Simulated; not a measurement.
# La3Ni2C6, a composed functional: a self-consistent calculation at fixed positions

Program: an electronic-structure code (development build), plane waves with its own PAW datasets. The cell is a slab in vacuum. It was generated, and needn't be a real material.

## Input

Lengths are in Å, energies in eV and positions fractional. Keys for the starting density, mixing and convergence are left out.

```yaml
crystal:
  lattice:
    - [3.956793, 0.0, 0.0]
    - [-1.683118, -9.961497, 0.0]
    - [0.0, 0.0, 14.423983]
  atoms:
    - { symbol: La, position: [0.460568, 0.974508, 0.131613] }
    - { symbol: La, position: [0.306258, 0.614615, 0.082971] }
    - { symbol: La, position: [0.6445, 0.307376, 0.186105] }
    - { symbol: Ni, position: [0.086617, 0.158325, 0.017767] }
    - { symbol: Ni, position: [0.871087, 0.772253, 0.245441] }
    - { symbol: C, position: [0.215484, 0.454055, 0.200259] }
    - { symbol: C, position: [0.754034, 0.479086, 0.069942] }
    - { symbol: C, position: [0.095936, 0.117667, 0.152939] }
    - { symbol: C, position: [0.597919, 0.169407, 0.028534] }
    - { symbol: C, position: [0.909806, 0.797771, 0.109341] }
    - { symbol: C, position: [0.413667, 0.766915, 0.24537] }
kpoints:
  mp_grid: { grid: [5, 2, 1], shift: [0.5, 0.5, 0.0] }
magnetization:
  spin_polarized: false
scf:
  occupations: { method: fermi_dirac }
  lower_state_search: "off"
hamiltonian:
  pseudopotentials: { kind: paw }
  xc: { exchange: { b88: 0.46, rpbe: 0.54 }, correlation: pbe }
basis:
  ecutwfc: 420
```

## Result

- Free energy: -31988.0139 eV per cell, -2908.0013 eV per atom (its zero depends on the PAW datasets)
- Energy extrapolated to zero smearing: -31987.8362 eV per cell
- Valence electrons: 93
- k-points at the start of the run: 5
- Spin: not polarised

Electrons near each atom are the smooth valence density's integral over a sphere (radii in Å: La 1.40, Ni 1.38, C 1.06). The spheres may overlap, only waves up to 11 Å⁻¹ are summed, and the values aren't ionic charges.

| Atom | Electrons |
|---|---|
| La 1 | 8.51 |
| La 2 | 8.46 |
| La 3 | 8.40 |
| Ni 4 | 17.77 |
| Ni 5 | 17.88 |
| C 6 | 3.43 |
| C 7 | 3.44 |
| C 8 | 3.59 |
| C 9 | 3.50 |
| C 10 | 3.44 |
| C 11 | 3.51 |

Long-wave Fourier components of the smooth valence density, as its integral over the cell times exp(-iG·r), in electrons:

| h k l | d, Å | Re | Im |
|---|---|---|---|
| 0 0 1 | 14.424 | 52.4 | -58.0 |
| 0 1 0 | 9.961 | 9.51 | 1.45 |
| 0 1 1 | 8.197 | 21.8 | -16.0 |
| 0 1 -1 | 8.197 | -5.76 | -11.4 |
| 0 0 2 | 7.212 | -4.26 | -41.7 |
| 0 1 2 | 5.842 | 3.33 | -28.6 |
| 0 1 -2 | 5.842 | 8.31 | -24.3 |
| 0 2 0 | 4.981 | -20.7 | -11.1 |
| 0 0 3 | 4.808 | -2.96 | -2.03 |
| 0 2 1 | 4.708 | 2.33 | -2.46 |
| 0 2 -1 | 4.708 | -9.44 | -35.0 |
| 0 1 3 | 4.330 | -9.57 | -11.1 |
| 0 1 -3 | 4.330 | 19.7 | -8.86 |
| 0 2 2 | 4.098 | 8.53 | -28.0 |

This state isn't known to be the ground state.
